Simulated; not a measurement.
# BaYb2CuO5, r2SCAN: a self-consistent calculation at fixed positions

Program: an electronic-structure code (development build), plane waves with its own PAW datasets. The cell is a known structure type with other elements put in, at an estimated volume. It was generated, and needn't be a real material.

## Input

Lengths are in Å, energies in eV and positions fractional. Keys for the starting density, mixing and convergence are left out.

```yaml
crystal:
  lattice:
    - [0.0, 5.70270705, 0.0]
    - [3.74221253, 0.0, 0.0]
    - [1.87110676, 2.85135303, -5.51615618]
  atoms:
    - { symbol: Ba, position: [0.5, 0.5, 0.0], spin: 1.9 }
    - { symbol: Yb, position: [0.20323, 0.70323, 0.59354], spin: 1.9 }
    - { symbol: Yb, position: [0.79677, 0.29677, 0.40646], spin: 1.9 }
    - { symbol: Cu, position: [0.0, 0.0, 0.0], spin: 1.9 }
    - { symbol: O, position: [0.3897, 0.1504, 0.6992], spin: 1.9 }
    - { symbol: O, position: [0.9111, 0.1504, 0.6992], spin: 1.9 }
    - { symbol: O, position: [0.6103, 0.8496, 0.3008], spin: 1.9 }
    - { symbol: O, position: [0.0889, 0.8496, 0.3008], spin: 1.9 }
    - { symbol: O, position: [0.0, 0.5, 0.0], spin: 1.9 }
kpoints:
  mp_grid: { grid: [4, 5, 3], shift: [0.5, 0.5, 0.0] }
magnetization:
  spin_polarized: true
scf:
  occupations: { method: fermi_dirac }
  lower_state_search: "off"
hamiltonian:
  pseudopotentials: { kind: paw }
  xc: r2scan
basis:
  ecutwfc: 500
```

## Result

- Free energy: -43061.5325 eV per cell, -4784.6147 eV per atom (its zero depends on the PAW datasets)
- Valence electrons: 107
- Spin: collinear
- Total spin moment of the cell: about 2.2 μB

Electrons near each atom are the smooth valence density's integral over a sphere (radii in Å: Ba 1.40, Yb 1.40, Cu 1.40, O 0.95). The spheres may overlap, only waves up to 11 Å⁻¹ are summed, and the values aren't ionic charges. The spin moments are the program's own, from other spheres that don't overlap.

| Atom | Electrons | Spin moment, μB |
|---|---|---|
| Ba 1 | 7.35 | 0.00 |
| Yb 2 | 22.16 | 0.84 |
| Yb 3 | 22.16 | 0.84 |
| Cu 4 | 19.28 | 0.25 |
| O 5 | 5.72 | 0.05 |
| O 6 | 5.72 | 0.05 |
| O 7 | 5.72 | 0.05 |
| O 8 | 5.72 | 0.05 |
| O 9 | 5.83 | 0.04 |

Long-wave Fourier components of the smooth valence density, as its integral over the cell times exp(-iG·r), in electrons:

| h k l | d, Å | Re | Im |
|---|---|---|---|
| 0 0 1 | 5.516 | -12.0 | 0.00 |
| 1 0 0 | 5.066 | 28.7 | 0.00 |
| 1 0 1 | 5.066 | 28.7 | 0.00 |
| 0 1 0 | 3.544 | 7.43 | 0.00 |
| 0 1 1 | 3.544 | 7.43 | 0.00 |
| 1 1 1 | 3.129 | -18.6 | 0.00 |
| 1 -1 0 | 3.129 | -18.6 | 0.00 |
| 1 0 -1 | 3.091 | -11.2 | 0.00 |
| 1 0 2 | 3.091 | -11.2 | 0.00 |
| 2 0 1 | 2.851 | 35.7 | 0.00 |
| 0 0 2 | 2.758 | 19.2 | 0.00 |
| 1 1 0 | 2.721 | 37.7 | 0.00 |
| 1 1 2 | 2.721 | 37.7 | 0.00 |
| 1 -1 1 | 2.721 | 37.7 | 0.00 |

This state isn't known to be the ground state.
